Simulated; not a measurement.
# F3Mo, a composed functional: a self-consistent calculation at fixed positions

Program: an electronic-structure code (development build), plane waves with its own PAW datasets. The cell matches entry 2311072 of the Crystallography Open Database, at 1.007 times its volume per atom.

## Input

Lengths are in Å, energies in eV and positions fractional. Keys for the starting density, mixing and convergence are left out.

```yaml
crystal:
  lattice:
    - [3.908087, 0.0, 0.0]
    - [0.0, 3.908087, 0.0]
    - [0.0, 0.0, 3.908087]
  atoms:
    - { symbol: F, position: [0.5, 0.0, 0.0] }
    - { symbol: F, position: [0.0, 0.5, 0.0] }
    - { symbol: F, position: [0.0, 0.0, 0.5] }
    - { symbol: Mo, position: [0.0, 0.0, 0.0], spin: 2.0 }
kpoints:
  mp_grid: { grid: [3, 3, 3], shift: [0, 0, 0] }
magnetization:
  spin_polarized: true
scf:
  occupations: { method: methfessel_paxton, width: 0.0232 }
hamiltonian:
  pseudopotentials: { kind: paw }
  xc: { exchange: pbesol, correlation: pbesol, exx: { coeff: 0.144 } }
basis:
  ecutwfc: 420
```

## Result

The hybrid ran on the mesh above. Its free energy and density were then corrected to a 5×5×5 mesh, by adding the change that a PBEsol run showed between the two meshes.

- Free energy: -7313.3588 eV per cell, -1828.3397 eV per atom (its zero depends on the PAW datasets)
- Valence electrons: 35
- k-points at the start of the run: 4
- Spin: collinear
- Total spin moment of the cell: about 2.8 μB

Electrons near each atom are the smooth valence density's integral over a sphere (radii in Å: F 0.96, Mo 1.40). The spheres may overlap, only waves up to 11 Å⁻¹ are summed, and the values aren't ionic charges. The spin moments are the program's own, from other spheres that don't overlap.

| Atom | Electrons | Spin moment, μB |
|---|---|---|
| F 1 | 6.84 | 0.10 |
| F 2 | 6.84 | 0.10 |
| F 3 | 6.84 | 0.10 |
| Mo 4 | 13.36 | 1.57 |

Long-wave Fourier components of the smooth valence density, as the integral over the cell of the density times exp(-iG·r), in electrons:

| h k l | d, Å | Re | Im |
|---|---|---|---|
| 0 0 1 | 3.908 | 15.5 | 0.00 |
| 0 1 0 | 3.908 | 15.5 | 0.00 |
| 1 0 0 | 3.908 | 15.5 | 0.00 |
| 0 1 1 | 2.763 | 1.80 | 0.00 |
| 0 1 -1 | 2.763 | 1.80 | 0.00 |
| 1 0 1 | 2.763 | 1.80 | 0.00 |
| 1 0 -1 | 2.763 | 1.80 | 0.00 |
| 1 1 0 | 2.763 | 1.80 | 0.00 |
| 1 -1 0 | 2.763 | 1.80 | 0.00 |
| 1 1 1 | 2.256 | -8.01 | 0.00 |
| 1 1 -1 | 2.256 | -8.01 | 0.00 |
| 1 -1 1 | 2.256 | -8.01 | 0.00 |
| 1 -1 -1 | 2.256 | -8.01 | 0.00 |
| 0 0 2 | 1.954 | 15.9 | 0.00 |

This state isn't known to be the ground state. The atoms' spin moments are those before the correction to the finer mesh.
